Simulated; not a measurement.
# F8Os2Ba2, r2SCAN: a self-consistent calculation at fixed positions

Program: an electronic-structure code (development build), plane waves with its own PAW datasets. The cell is a known structure type with other elements put in, then strained and with its atoms displaced. It was generated, and needn't be a real material.

## Input

Lengths are in Å, energies in eV and positions fractional. Keys for the starting density, mixing and convergence are left out.

```yaml
crystal:
  lattice:
    - [-5.707518, -0.129958, 0.085078]
    - [-0.061833, 0.012799, 4.370058]
    - [0.134739, 7.526861, 2.207477]
  atoms:
    - { symbol: F, position: [0.94802, 0.072342, 0.847005] }
    - { symbol: F, position: [0.511207, 0.90936, 0.17969] }
    - { symbol: F, position: [0.321478, 0.690308, 0.67069] }
    - { symbol: F, position: [0.750139, 0.374089, 0.307885] }
    - { symbol: Os, position: [0.981525, 0.55083, 0.831752] }
    - { symbol: Os, position: [0.480585, 0.423094, 0.165071] }
    - { symbol: Ba, position: [0.556198, 0.133691, 0.691388] }
    - { symbol: Ba, position: [0.001765, 0.874038, 0.288083] }
    - { symbol: F, position: [0.816427, 0.710654, 0.649906] }
    - { symbol: F, position: [0.30265, 0.197924, 0.425401] }
    - { symbol: F, position: [0.177524, 0.457528, 0.073592] }
    - { symbol: F, position: [0.63404, 0.469986, 0.985104] }
kpoints:
  mp_grid: { grid: [3, 4, 3], shift: [0.0, 0.0, 0.5] }
magnetization:
  spin_polarized: false
scf:
  occupations: { method: fermi_dirac, width: 0.1199 }
  lower_state_search: "off"
hamiltonian:
  pseudopotentials: { kind: paw }
  xc: r2scan
basis:
  ecutwfc: 500
```

## Result

- Free energy: -41199.3609 eV per cell, -3433.2801 eV per atom (its zero depends on the PAW datasets)
- Energy extrapolated to zero smearing: -41199.2198 eV per cell
- Valence electrons: 108
- k-points at the start of the run: 19
- Spin: not polarised

Electrons near each atom are the smooth valence density's integral over a sphere (radii in Å: F 0.96, Os 1.40, Ba 1.40). The spheres may overlap, only waves up to 11 Å⁻¹ are summed, and the values aren't ionic charges.

| Atom | Electrons |
|---|---|
| F 1 | 6.76 |
| F 2 | 6.72 |
| F 3 | 6.72 |
| F 4 | 6.87 |
| Os 5 | 15.69 |
| Os 6 | 16.34 |
| Ba 7 | 7.43 |
| Ba 8 | 7.31 |
| F 9 | 7.09 |
| F 10 | 6.74 |
| F 11 | 6.90 |
| F 12 | 7.03 |

Long-wave Fourier components of the smooth valence density, as its integral over the cell times exp(-iG·r), in electrons:

| h k l | d, Å | Re | Im |
|---|---|---|---|
| 0 0 1 | 7.515 | 13.5 | -0.99 |
| 1 0 0 | 5.702 | -3.82 | 4.08 |
| 1 0 -1 | 4.644 | 6.42 | -17.1 |
| 1 0 1 | 4.447 | -3.86 | 22.4 |
| 0 1 1 | 4.203 | -29.6 | -1.82 |
| 0 1 0 | 4.187 | -21.4 | -2.62 |
| 0 0 2 | 3.757 | -21.3 | -5.78 |
| 1 1 0 | 3.442 | -0.42 | 8.64 |
| 1 1 1 | 3.408 | 4.28 | -7.78 |
| 1 -1 -1 | 3.358 | 3.75 | 18.1 |
| 1 -1 0 | 3.311 | 1.76 | -11.1 |
| 0 1 2 | 3.304 | 7.33 | -2.03 |
| 0 1 -1 | 3.281 | -2.36 | -3.10 |
| 1 0 -2 | 3.204 | 4.25 | -33.1 |

This state isn't known to be the ground state.
